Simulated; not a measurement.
# FeNaRb2F6, PBE: a self-consistent calculation at fixed positions

Program: an electronic-structure code (development build), plane waves with its own PAW datasets. The cell is a known structure type with other elements put in, at an estimated volume. It was generated, and needn't be a real material.

## Input

Lengths are in Å, energies in eV and positions fractional. Keys for the starting density, mixing and convergence are left out.

```yaml
crystal:
  lattice:
    - [0.0, 4.28078251, 4.28078251]
    - [4.28078251, 0.0, 4.28078251]
    - [4.28078251, 4.28078251, 0.0]
  atoms:
    - { symbol: Fe, position: [0.0, 0.0, 0.0], spin: 4.0 }
    - { symbol: Na, position: [0.5, 0.5, 0.5] }
    - { symbol: Rb, position: [0.25, 0.25, 0.25] }
    - { symbol: Rb, position: [0.75, 0.75, 0.75] }
    - { symbol: F, position: [0.769810484, 0.230189516, 0.230189516] }
    - { symbol: F, position: [0.230189516, 0.769810484, 0.769810484] }
    - { symbol: F, position: [0.230189516, 0.769810484, 0.230189516] }
    - { symbol: F, position: [0.769810484, 0.230189516, 0.769810484] }
    - { symbol: F, position: [0.230189516, 0.230189516, 0.769810484] }
    - { symbol: F, position: [0.769810484, 0.769810484, 0.230189516] }
kpoints:
  mp_grid: { grid: [4, 4, 4], shift: [0.0, 0.0, 0.0] }
magnetization:
  spin_polarized: true
scf:
  occupations: { method: fermi_dirac }
hamiltonian:
  pseudopotentials: { kind: paw }
  xc: pbe
basis:
  ecutwfc: 420
```

## Result

- Free energy: -17361.3740 eV per cell, -1736.1374 eV per atom (its zero depends on the PAW datasets)
- Energy extrapolated to zero smearing: -17361.3737 eV per cell
- Valence electrons: 85
- k-points at the start of the run: 8
- Spin: collinear
- Total spin moment of the cell: about 5.0 μB

Electrons near each atom are the smooth valence density's integral over a sphere (radii in Å: Fe 1.40, Na 1.40, Rb 1.40, F 0.96). The spheres may overlap, only waves up to 11 Å⁻¹ are summed, and the values aren't ionic charges. The spin moments are the program's own, from other spheres that don't overlap.

| Atom | Electrons | Spin moment, μB |
|---|---|---|
| Fe 1 | 15.79 | 3.92 |
| Na 2 | 8.40 | 0.01 |
| Rb 3 | 7.47 | 0.00 |
| Rb 4 | 7.47 | 0.00 |
| F 5 | 6.71 | 0.12 |
| F 6 | 6.71 | 0.12 |
| F 7 | 6.71 | 0.12 |
| F 8 | 6.71 | 0.12 |
| F 9 | 6.71 | 0.12 |
| F 10 | 6.71 | 0.12 |

Long-wave Fourier components of the smooth valence density, as its integral over the cell times exp(-iG·r), in electrons:

| h k l | d, Å | Re | Im |
|---|---|---|---|
| 0 1 0 | 4.943 | 10.6 | 0.00 |
| 1 0 0 | 4.943 | 10.6 | 0.00 |
| 1 1 1 | 4.943 | 10.6 | 0.00 |
| 0 0 1 | 4.943 | 10.6 | 0.00 |
| 0 1 1 | 4.281 | 21.6 | 0.00 |
| 1 0 1 | 4.281 | 21.6 | 0.00 |
| 1 1 0 | 4.281 | 21.6 | 0.00 |
| 0 1 -1 | 3.027 | 15.9 | 0.00 |
| 1 0 -1 | 3.027 | 15.9 | 0.00 |
| 1 1 2 | 3.027 | 15.9 | 0.00 |
| 1 2 1 | 3.027 | 15.9 | 0.00 |
| 1 -1 0 | 3.027 | 15.9 | 0.00 |
| 2 1 1 | 3.027 | 15.9 | 0.00 |
| 0 2 1 | 2.581 | 2.76 | 0.00 |

This state isn't known to be the ground state.
